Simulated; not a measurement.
# Cu2Ce2Sn2, r2SCAN: a self-consistent calculation at fixed positions

Program: an electronic-structure code (development build), plane waves with its own PAW datasets. The cell matches entry 1528232 of the Crystallography Open Database, at 1.012 times its volume per atom.

## Input

Lengths are in Å, energies in eV and positions fractional. Keys for the starting density, mixing and convergence are left out.

```yaml
crystal:
  lattice:
    - [4.60072316, 0.0, 0.0]
    - [-2.30036158, 3.98433869, 0.0]
    - [0.0, 0.0, 7.89541515]
  atoms:
    - { symbol: Cu, position: [0.3333, 0.6667, 0.25] }
    - { symbol: Cu, position: [0.6666, 0.3333, 0.75] }
    - { symbol: Ce, position: [0.0, 0.0, 0.0] }
    - { symbol: Ce, position: [0.0, 0.0, 0.5] }
    - { symbol: Sn, position: [0.3333, 0.6667, 0.75] }
    - { symbol: Sn, position: [0.6666, 0.3333, 0.25] }
kpoints:
  mp_grid: { grid: [5, 5, 3], shift: [0.0, 0.0, 0.5] }
magnetization:
  spin_polarized: false
scf:
  occupations: { method: fermi_dirac, width: 0.0785 }
  lower_state_search: standard
hamiltonian:
  pseudopotentials: { kind: paw }
  xc: r2scan
basis:
  ecutwfc: 500
```

## Result

- Free energy: -38522.0471 eV per cell, -6420.3412 eV per atom (its zero depends on the PAW datasets)
- Energy extrapolated to zero smearing: -38521.8857 eV per cell
- Valence electrons: 90
- k-points at the start of the run: 18
- Spin: not polarised

Electrons near each atom are the smooth valence density's integral over a sphere (radii in Å: Cu 1.40, Ce 1.40, Sn 1.40). The spheres may overlap, only waves up to 11 Å⁻¹ are summed, and the values aren't ionic charges.

| Atom | Electrons |
|---|---|
| Cu 1 | 18.47 |
| Cu 2 | 18.47 |
| Ce 3 | 9.21 |
| Ce 4 | 9.21 |
| Sn 5 | 12.49 |
| Sn 6 | 12.49 |

Long-wave Fourier components of the smooth valence density, as its integral over the cell times exp(-iG·r), in electrons:

| h k l | d, Å | Re | Im |
|---|---|---|---|
| 1 0 0 | 3.984 | -13.1 | -0.01 |
| 1 -1 0 | 3.984 | -13.1 | -0.01 |
| 0 1 0 | 3.984 | -13.1 | 0.00 |
| 0 0 2 | 3.948 | -39.2 | 0.00 |
| 1 0 1 | 3.557 | -10.8 | 0.00 |
| 1 0 -1 | 3.557 | 10.8 | 0.00 |
| 1 -1 1 | 3.557 | 10.8 | 0.00 |
| 1 -1 -1 | 3.557 | -10.8 | 0.00 |
| 0 1 1 | 3.557 | 10.8 | 0.00 |
| 0 1 -1 | 3.557 | -10.8 | 0.00 |
| 1 0 2 | 2.804 | 29.7 | 0.01 |
| 1 0 -2 | 2.804 | 29.7 | 0.01 |
| 1 -1 2 | 2.804 | 29.7 | 0.01 |
| 1 -1 -2 | 2.804 | 29.7 | 0.01 |

This state isn't known to be the ground state.
